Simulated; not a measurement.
# Se4Sb2Tl2, PBE: a self-consistent calculation at fixed positions

Program: an electronic-structure code (development build), plane waves with its own PAW datasets. The cell is strained, with displaced atoms. It was generated, and needn't be a real material.

## Input

Lengths are in Å, energies in eV and positions fractional. Keys for the starting density, mixing and convergence are left out.

```yaml
crystal:
  lattice:
    - [4.248371, -0.063952, -0.108715]
    - [-0.068848, 4.399866, 0.029648]
    - [-0.312101, 0.079061, 11.516181]
  atoms:
    - { symbol: Se, position: [0.970109, 0.58073, 0.25022] }
    - { symbol: Se, position: [0.478251, 0.501461, 0.760172] }
    - { symbol: Se, position: [0.976594, 0.483646, 0.722233] }
    - { symbol: Se, position: [0.513287, 0.475579, 0.238058] }
    - { symbol: Sb, position: [0.994053, 0.024445, 0.002481] }
    - { symbol: Sb, position: [0.550984, 0.02463, 0.495035] }
    - { symbol: Tl, position: [0.480907, 0.527454, 0.017802] }
    - { symbol: Tl, position: [0.012818, 0.518034, 0.484689] }
kpoints:
  mp_grid: { grid: [4, 4, 2], shift: [0.0, 0.5, 0.5] }
magnetization:
  spin_polarized: false
scf:
  occupations: { method: fermi_dirac }
  lower_state_search: "off"
hamiltonian:
  pseudopotentials: { kind: paw }
  xc: pbe
basis:
  ecutwfc: 420
```

## Result

- Free energy: -57726.8471 eV per cell, -7215.8559 eV per atom (its zero depends on the PAW datasets)
- Energy extrapolated to zero smearing: -57726.7400 eV per cell
- Valence electrons: 120
- k-points at the start of the run: 16
- Spin: not polarised

Electrons near each atom are the smooth valence density's integral over a sphere (radii in Å: Se 1.40, Sb 1.40, Tl 1.40). The spheres may overlap, only waves up to 11 Å⁻¹ are summed, and the values aren't ionic charges.

| Atom | Electrons |
|---|---|
| Se 1 | 15.62 |
| Se 2 | 15.40 |
| Se 3 | 15.43 |
| Se 4 | 15.67 |
| Sb 5 | 12.96 |
| Sb 6 | 12.98 |
| Tl 7 | 11.39 |
| Tl 8 | 11.37 |

Long-wave Fourier components of the smooth valence density, as its integral over the cell times exp(-iG·r), in electrons:

| h k l | d, Å | Re | Im |
|---|---|---|---|
| 0 0 1 | 11.504 | -0.57 | -3.44 |
| 0 0 2 | 5.752 | -9.39 | -5.03 |
| 0 1 0 | 4.398 | -46.5 | 2.32 |
| 1 0 0 | 4.242 | 0.39 | 5.70 |
| 0 1 1 | 4.125 | 6.15 | 0.47 |
| 0 1 -1 | 4.091 | -5.04 | 0.77 |
| 1 0 -1 | 4.050 | -3.68 | -3.95 |
| 1 0 1 | 3.914 | 2.82 | -3.44 |
| 0 0 3 | 3.835 | 1.02 | -5.17 |
| 0 1 2 | 3.515 | 48.3 | 1.02 |
| 1 0 -2 | 3.503 | 0.60 | 0.07 |
| 0 1 -2 | 3.473 | 49.1 | -8.47 |
| 1 0 2 | 3.332 | 1.89 | -2.63 |
| 1 -1 0 | 3.100 | 1.84 | -3.61 |

This state isn't known to be the ground state.
